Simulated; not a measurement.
# WC, PBEsol with spin-orbit coupling: a self-consistent calculation at fixed positions

Program: an electronic-structure code (development build), plane waves with its own PAW datasets. The cell matches entry 2100642 of the Crystallography Open Database, at 1.046 times its volume per atom.

## Input

Lengths are in Å, energies in eV and positions fractional. Keys for the starting density, mixing and convergence are left out.

```yaml
crystal:
  lattice:
    - [2.93939407, 0.0, 0.0]
    - [-1.46969704, 2.54559038, 0.0]
    - [0.0, 0.0, 2.88143848]
  atoms:
    - { symbol: W, position: [0.0, 0.0, 0.0], spin: 1, spin_axis: [0.0, 0.0, 1.0] }
    - { symbol: C, position: [0.6667, 0.3333, 0.5] }
kpoints:
  mp_grid: { grid: [7, 7, 6], shift: [0.0, 0.0, 0.5] }
magnetization:
  noncollinear: true
  spin_orbit: true
scf:
  occupations: { method: fermi_dirac }
hamiltonian:
  pseudopotentials: { kind: paw_fr }
  xc: pbesol
basis:
  ecutwfc: 420
```

## Result

- Free energy: -10527.8172 eV per cell, -5263.9086 eV per atom (its zero depends on the PAW datasets)
- Energy extrapolated to zero smearing: -10527.8124 eV per cell
- Valence electrons: 18
- k-points at the start of the run: 84
- Spin: spinor wavefunctions, with every site's spin moment under 0.01 μB

Electrons near each atom are the smooth valence density's integral over a sphere (radii in Å: W 1.40, C 1.06). The spheres may overlap, only waves up to 11 Å⁻¹ are summed, and the values aren't ionic charges.

| Atom | Electrons |
|---|---|
| W 1 | 12.84 |
| C 2 | 3.99 |

Long-wave Fourier components of the smooth valence density, as its integral over the cell times exp(-iG·r), in electrons:

| h k l | d, Å | Re | Im |
|---|---|---|---|
| 0 0 1 | 2.881 | 4.71 | 0.00 |
| 0 1 0 | 2.546 | 4.93 | -1.62 |
| 1 0 0 | 2.546 | 4.93 | 1.62 |
| 1 -1 0 | 2.546 | 4.93 | -1.62 |
| 0 1 1 | 1.908 | 4.02 | 0.93 |
| 0 1 -1 | 1.908 | 4.02 | 0.93 |
| 1 0 1 | 1.908 | 4.02 | -0.93 |
| 1 0 -1 | 1.908 | 4.02 | -0.93 |
| 1 -1 1 | 1.908 | 4.02 | 0.93 |
| 1 -1 -1 | 1.908 | 4.02 | 0.93 |
| 1 1 0 | 1.470 | 2.13 | 0.00 |
| 1 -2 0 | 1.470 | 2.13 | 0.00 |
| 2 -1 0 | 1.470 | 2.13 | 0.00 |
| 0 0 2 | 1.441 | 1.96 | 0.00 |

This state isn't known to be the ground state.
